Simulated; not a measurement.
# SnK2Br5Cl, PBE: a self-consistent calculation at fixed positions

Program: an electronic-structure code (development build), plane waves with its own PAW datasets. The cell is a crystal's, with a point defect. It was generated, and needn't be a real material.

## Input

Lengths are in Å, energies in eV and positions fractional. Keys for the starting density, mixing and convergence are left out.

```yaml
crystal:
  lattice:
    - [0.034928, 4.945717, 5.01545]
    - [5.117349, -0.039209, 5.089588]
    - [5.064282, 4.966788, 0.013857]
  atoms:
    - { symbol: Sn, position: [0.010786, 0.9884, 0.994139] }
    - { symbol: K, position: [0.264368, 0.262882, 0.240279] }
    - { symbol: K, position: [0.733939, 0.747374, 0.76073] }
    - { symbol: Br, position: [0.756101, 0.227694, 0.254247] }
    - { symbol: Br, position: [0.245883, 0.770568, 0.242168] }
    - { symbol: Br, position: [0.240397, 0.76373, 0.764053] }
    - { symbol: Cl, position: [0.753431, 0.252709, 0.754928] }
    - { symbol: Br, position: [0.246537, 0.25675, 0.746993] }
    - { symbol: Br, position: [0.763196, 0.751259, 0.256475] }
kpoints:
  mp_grid: { grid: [3, 3, 3], shift: [0.0, 0.0, 0.5] }
magnetization:
  spin_polarized: false
scf:
  occupations: { method: fermi_dirac }
  lower_state_search: "off"
hamiltonian:
  pseudopotentials: { kind: paw }
  xc: pbe
basis:
  ecutwfc: 420
```

## Result

- Free energy: -24104.6411 eV per cell, -2678.2935 eV per atom (its zero depends on the PAW datasets)
- Energy extrapolated to zero smearing: -24104.6411 eV per cell
- Valence electrons: 74
- k-points at the start of the run: 14
- Spin: not polarised

Electrons near each atom are the smooth valence density's integral over a sphere (radii in Å: Sn 1.40, K 1.40, Br 1.40, Cl 1.28). The spheres may overlap, only waves up to 11 Å⁻¹ are summed, and the values aren't ionic charges.

| Atom | Electrons |
|---|---|
| Sn 1 | 12.62 |
| K 2 | 7.80 |
| K 3 | 7.80 |
| Br 4 | 6.16 |
| Br 5 | 6.22 |
| Br 6 | 6.27 |
| Cl 7 | 6.24 |
| Br 8 | 6.15 |
| Br 9 | 6.19 |

Long-wave Fourier components of the smooth valence density, as its integral over the cell times exp(-iG·r), in electrons:

| h k l | d, Å | Re | Im |
|---|---|---|---|
| 0 1 0 | 5.873 | 12.6 | 0.45 |
| 1 1 1 | 5.812 | 14.7 | 0.60 |
| 0 0 1 | 5.792 | 13.0 | 0.68 |
| 1 0 0 | 5.760 | 11.6 | -0.42 |
| 0 1 1 | 5.073 | 7.88 | 0.98 |
| 1 1 0 | 5.045 | 7.87 | 0.65 |
| 1 0 1 | 4.976 | 6.88 | -1.38 |
| 1 2 1 | 3.608 | 13.6 | -0.06 |
| 0 1 -1 | 3.564 | 12.4 | 1.36 |
| 1 -1 0 | 3.558 | 12.5 | -1.37 |
| 1 0 -1 | 3.546 | 13.4 | -1.29 |
| 1 1 2 | 3.546 | 12.5 | 0.79 |
| 2 1 1 | 3.521 | 12.3 | 0.62 |
| 0 2 1 | 3.073 | 7.22 | 0.77 |

This state isn't known to be the ground state.
